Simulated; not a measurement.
# As3PMn2, r2SCANh: a self-consistent calculation at fixed positions

Program: an electronic-structure code (development build), plane waves with its own PAW datasets. The cell is a crystal's, with a point defect. It was generated, and needn't be a real material.

## Input

Lengths are in Å, energies in eV and positions fractional. Keys for the starting density, mixing and convergence are left out.

```yaml
crystal:
  lattice:
    - [3.610693, -0.009444, -0.001033]
    - [-0.009444, 3.654161, -0.028916]
    - [-0.002116, -0.059224, 7.487248]
  atoms:
    - { symbol: As, position: [0.061295, 0.496829, 0.30592] }
    - { symbol: As, position: [0.507692, 0.993696, 0.682948] }
    - { symbol: As, position: [0.005776, 0.024354, 0.999998] }
    - { symbol: P, position: [0.499848, 0.469636, 0.999173] }
    - { symbol: Mn, position: [0.004892, 0.501131, 0.744728], spin: 4.5 }
    - { symbol: Mn, position: [0.493001, 0.936086, 0.257707], spin: -4.5 }
kpoints:
  mp_grid: { grid: [3, 3, 1], shift: [0, 0, 0] }
magnetization:
  spin_polarized: true
scf:
  occupations: { method: fermi_dirac }
hamiltonian:
  pseudopotentials: { kind: paw }
  xc: r2scanh
basis:
  ecutwfc: 500
```

## Result

The hybrid ran on the mesh above. Its free energy and density were then corrected to a 5×5×3 mesh, by adding the change that an r2SCAN run showed between the two meshes.

- Free energy: -23156.8802 eV per cell, -3859.4800 eV per atom (its zero depends on the PAW datasets)
- Valence electrons: 80
- k-points at the start of the run: 5
- Spin: collinear
- Total spin moment of the cell: about -6.6 μB

Electrons near each atom are the smooth valence density's integral over a sphere (radii in Å: As 1.40, P 1.39, Mn 1.40). The spheres may overlap, only waves up to 11 Å⁻¹ are summed, and the values aren't ionic charges. The spin moments are the program's own, from other spheres that don't overlap.

| Atom | Electrons | Spin moment, μB |
|---|---|---|
| As 1 | 14.21 | 0.23 |
| As 2 | 14.10 | 0.33 |
| As 3 | 14.36 | 0.13 |
| P 4 | 4.76 | 0.15 |
| Mn 5 | 14.32 | -3.75 |
| Mn 6 | 14.45 | -3.50 |

Long-wave Fourier components of the smooth valence density, as its integral over the cell times exp(-iG·r), in electrons:

| h k l | d, Å | Re | Im |
|---|---|---|---|
| 0 0 1 | 7.487 | 6.44 | -0.34 |
| 0 0 2 | 3.743 | -25.5 | -0.75 |
| 0 1 0 | 3.654 | 7.74 | 2.68 |
| 1 0 0 | 3.611 | 7.89 | -4.97 |
| 0 1 -1 | 3.304 | 3.97 | -1.09 |
| 0 1 1 | 3.263 | 11.2 | -3.49 |
| 1 0 -1 | 3.253 | 14.0 | -1.97 |
| 1 0 1 | 3.251 | 5.22 | 3.63 |
| 0 1 -2 | 2.636 | 9.46 | 5.86 |
| 1 0 -2 | 2.600 | 4.86 | -8.03 |
| 1 0 2 | 2.598 | 10.0 | 13.5 |
| 0 1 2 | 2.594 | 9.50 | -16.8 |
| 1 -1 0 | 2.575 | -25.1 | 8.64 |
| 1 1 0 | 2.562 | -24.9 | -1.94 |

This state isn't known to be the ground state.
